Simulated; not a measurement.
# Ge2LaFe2, PBE: a self-consistent calculation at fixed positions

Program: an electronic-structure code (development build), plane waves with its own PAW datasets. The cell is a known structure type with other elements put in, at an estimated volume. It was generated, and needn't be a real material.

## Input

Lengths are in Å, energies in eV and positions fractional. Keys for the starting density, mixing and convergence are left out.

```yaml
crystal:
  lattice:
    - [0.0, 4.045851, 0.0]
    - [4.045851, 0.0, 0.0]
    - [2.022926, 2.022926, -5.362624]
  atoms:
    - { symbol: Ge, position: [0.375, 0.375, 0.25] }
    - { symbol: Ge, position: [0.625, 0.625, 0.75] }
    - { symbol: La, position: [0.0, 0.0, 0.0] }
    - { symbol: Fe, position: [0.75, 0.25, 0.5] }
    - { symbol: Fe, position: [0.25, 0.75, 0.5] }
kpoints:
  mp_grid: { grid: [5, 5, 4], shift: [0.5, 0.5, 0.5] }
magnetization:
  spin_polarized: false
scf:
  occupations: { method: fermi_dirac }
  lower_state_search: "off"
hamiltonian:
  pseudopotentials: { kind: paw }
  xc: pbe
basis:
  ecutwfc: 420
```

## Result

- Free energy: -23803.0330 eV per cell, -4760.6066 eV per atom (its zero depends on the PAW datasets)
- Energy extrapolated to zero smearing: -23802.9263 eV per cell
- Valence electrons: 71
- k-points at the start of the run: 30
- Spin: not polarised

Electrons near each atom are the smooth valence density's integral over a sphere (radii in Å: Ge 1.40, La 1.40, Fe 1.40). The spheres may overlap, only waves up to 11 Å⁻¹ are summed, and the values aren't ionic charges.

| Atom | Electrons |
|---|---|
| Ge 1 | 13.31 |
| Ge 2 | 13.31 |
| La 3 | 8.30 |
| Fe 4 | 15.76 |
| Fe 5 | 15.76 |

Long-wave Fourier components of the smooth valence density, as its integral over the cell times exp(-iG·r), in electrons:

| h k l | d, Å | Re | Im |
|---|---|---|---|
| 0 0 1 | 5.363 | -20.9 | 0.00 |
| 0 1 1 | 3.785 | -9.77 | 0.00 |
| 1 0 1 | 3.785 | -9.77 | 0.00 |
| 0 1 0 | 3.785 | -9.77 | 0.00 |
| 1 0 0 | 3.785 | -9.77 | 0.00 |
| 1 1 1 | 2.861 | 0.20 | 0.00 |
| 1 -1 0 | 2.861 | 0.20 | 0.00 |
| 0 0 2 | 2.681 | 6.29 | 0.00 |
| 0 1 2 | 2.679 | 16.0 | 0.00 |
| 1 0 2 | 2.679 | 16.0 | 0.00 |
| 0 1 -1 | 2.679 | 16.0 | 0.00 |
| 1 0 -1 | 2.679 | 16.0 | 0.00 |
| 1 1 0 | 2.524 | 23.2 | 0.00 |
| 1 1 2 | 2.524 | 23.2 | 0.00 |

This state isn't known to be the ground state.
